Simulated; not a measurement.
# Os2Si2La, a composed functional: a self-consistent calculation at fixed positions

Program: an electronic-structure code (development build), plane waves with its own PAW datasets. The cell is a known structure type with other elements put in, then strained and with its atoms displaced. It was generated, and needn't be a real material.

## Input

Lengths are in Å, energies in eV and positions fractional. Keys for the starting density, mixing and convergence are left out.

```yaml
crystal:
  lattice:
    - [0.049944, 4.191211, 0.005504]
    - [4.296812, 0.049944, 0.026526]
    - [2.142012, 2.11407, -4.944928]
  atoms:
    - { symbol: Os, position: [0.734938, 0.256395, 0.488347] }
    - { symbol: Os, position: [0.243314, 0.726918, 0.522061] }
    - { symbol: Si, position: [0.370385, 0.362038, 0.237973] }
    - { symbol: Si, position: [0.607208, 0.641548, 0.749498] }
    - { symbol: La, position: [0.014478, 0.010282, 0.974954] }
kpoints:
  mp_grid: { grid: [3, 3, 2], shift: [0, 0, 0] }
magnetization:
  spin_polarized: false
scf:
  occupations: { method: methfessel_paxton, width: 0.0627 }
hamiltonian:
  pseudopotentials: { kind: paw }
  xc: { exchange: pbe, correlation: pbe, exx: { coeff: 0.173 } }
basis:
  ecutwfc: 420
```

## Result

The hybrid ran on the mesh above. Its free energy and density were then corrected to a 5×5×4 mesh, by adding the change that a PBE run showed between the two meshes.

- Free energy: -30295.2108 eV per cell, -6059.0422 eV per atom (its zero depends on the PAW datasets)
- Valence electrons: 51
- k-points at the start of the run: 10
- Spin: not polarised

Electrons near each atom are the smooth valence density's integral over a sphere (radii in Å: Os 1.40, Si 1.40, La 1.40). The spheres may overlap, only waves up to 11 Å⁻¹ are summed, and the values aren't ionic charges.

| Atom | Electrons |
|---|---|
| Os 1 | 14.99 |
| Os 2 | 15.02 |
| Si 3 | 3.81 |
| Si 4 | 4.03 |
| La 5 | 8.25 |

Long-wave Fourier components of the smooth valence density, as its integral over the cell times exp(-iG·r), in electrons:

| h k l | d, Å | Re | Im |
|---|---|---|---|
| 0 0 1 | 4.961 | -18.3 | 2.02 |
| 0 1 0 | 3.960 | 1.29 | -0.46 |
| 0 1 1 | 3.924 | 2.45 | 0.45 |
| 1 0 0 | 3.864 | 2.42 | -0.77 |
| 1 0 1 | 3.857 | 6.15 | 0.20 |
| 1 1 1 | 3.035 | -12.1 | -1.40 |
| 1 -1 0 | 2.965 | -11.9 | -0.20 |
| 0 1 -1 | 2.636 | 7.16 | -0.45 |
| 0 1 2 | 2.605 | 5.54 | 0.76 |
| 1 1 0 | 2.601 | 18.1 | 1.39 |
| 1 0 -1 | 2.599 | 2.54 | -0.81 |
| 1 0 2 | 2.593 | 0.14 | 0.79 |
| 1 1 2 | 2.577 | 18.0 | 1.29 |
| 1 -1 1 | 2.553 | 17.3 | 0.08 |

This state isn't known to be the ground state.
